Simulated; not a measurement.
# CH4, a composed functional: a self-consistent calculation at fixed positions

Program: an electronic-structure code (development build), plane waves with its own PAW datasets. The system is an isolated atom, molecule or cluster in a periodic box.

## Input

Lengths are in Å, energies in eV and positions fractional. Keys for the starting density, mixing and convergence are left out.

```yaml
crystal:
  lattice:
    - [13.083497, 0.0, 0.0]
    - [0.0, 13.564507, 0.0]
    - [0.0, 0.0, 13.496676]
  atoms:
    - { symbol: C, position: [0.500452087, 0.495923222, 0.503779098] }
    - { symbol: H, position: [0.549160204, 0.504578112, 0.562961943] }
    - { symbol: H, position: [0.458199614, 0.565147411, 0.489646611] }
    - { symbol: H, position: [0.450839796, 0.434852589, 0.51304496] }
    - { symbol: H, position: [0.544992396, 0.482234845, 0.437038057] }
kpoints:
  mp_grid: { grid: [1, 1, 1], shift: [0.0, 0.0, 0.0] }
magnetization:
  spin_polarized: false
scf:
  occupations: { method: fixed }
  lower_state_search: "off"
hamiltonian:
  pseudopotentials: { kind: paw }
  xc: { exchange: { slater: 0.55, pbe: 0.45 }, correlation: lyp }
basis:
  ecutwfc: 420
```

## Result

- Free energy: -305.8697 eV per cell, -61.1739 eV per atom (its zero depends on the PAW datasets)
- Valence electrons: 8
- k-points at the start of the run: 1
- Spin: not polarised

Electrons near each atom are the smooth valence density's integral over a sphere (radii in Å: C 1.06, H 0.66). The spheres may overlap, only waves up to 11 Å⁻¹ are summed, and the values aren't ionic charges.

| Atom | Electrons |
|---|---|
| C 1 | 4.67 |
| H 2 | 0.94 |
| H 3 | 0.84 |
| H 4 | 0.90 |
| H 5 | 0.86 |

Long-wave Fourier components of the smooth valence density, as its integral over the cell times exp(-iG·r), in electrons:

| h k l | d, Å | Re | Im |
|---|---|---|---|
| 0 1 0 | 13.565 | -7.64 | -0.18 |
| 0 0 1 | 13.497 | -7.65 | 0.11 |
| 1 0 0 | 13.084 | -7.63 | 0.03 |
| 0 1 1 | 9.568 | 7.32 | 0.06 |
| 0 1 -1 | 9.568 | 7.31 | 0.28 |
| 1 1 0 | 9.417 | 7.30 | 0.10 |
| 1 -1 0 | 9.417 | 7.29 | -0.23 |
| 1 0 1 | 9.394 | 7.31 | -0.10 |
| 1 0 -1 | 9.394 | 7.30 | 0.11 |
| 1 1 1 | 7.723 | -6.99 | -0.05 |
| 1 1 -1 | 7.723 | -6.98 | -0.21 |
| 1 -1 1 | 7.723 | -6.98 | 0.31 |
| 1 -1 -1 | 7.723 | -6.98 | 0.06 |
| 0 2 0 | 6.782 | 6.68 | 0.33 |

This state isn't known to be the ground state.
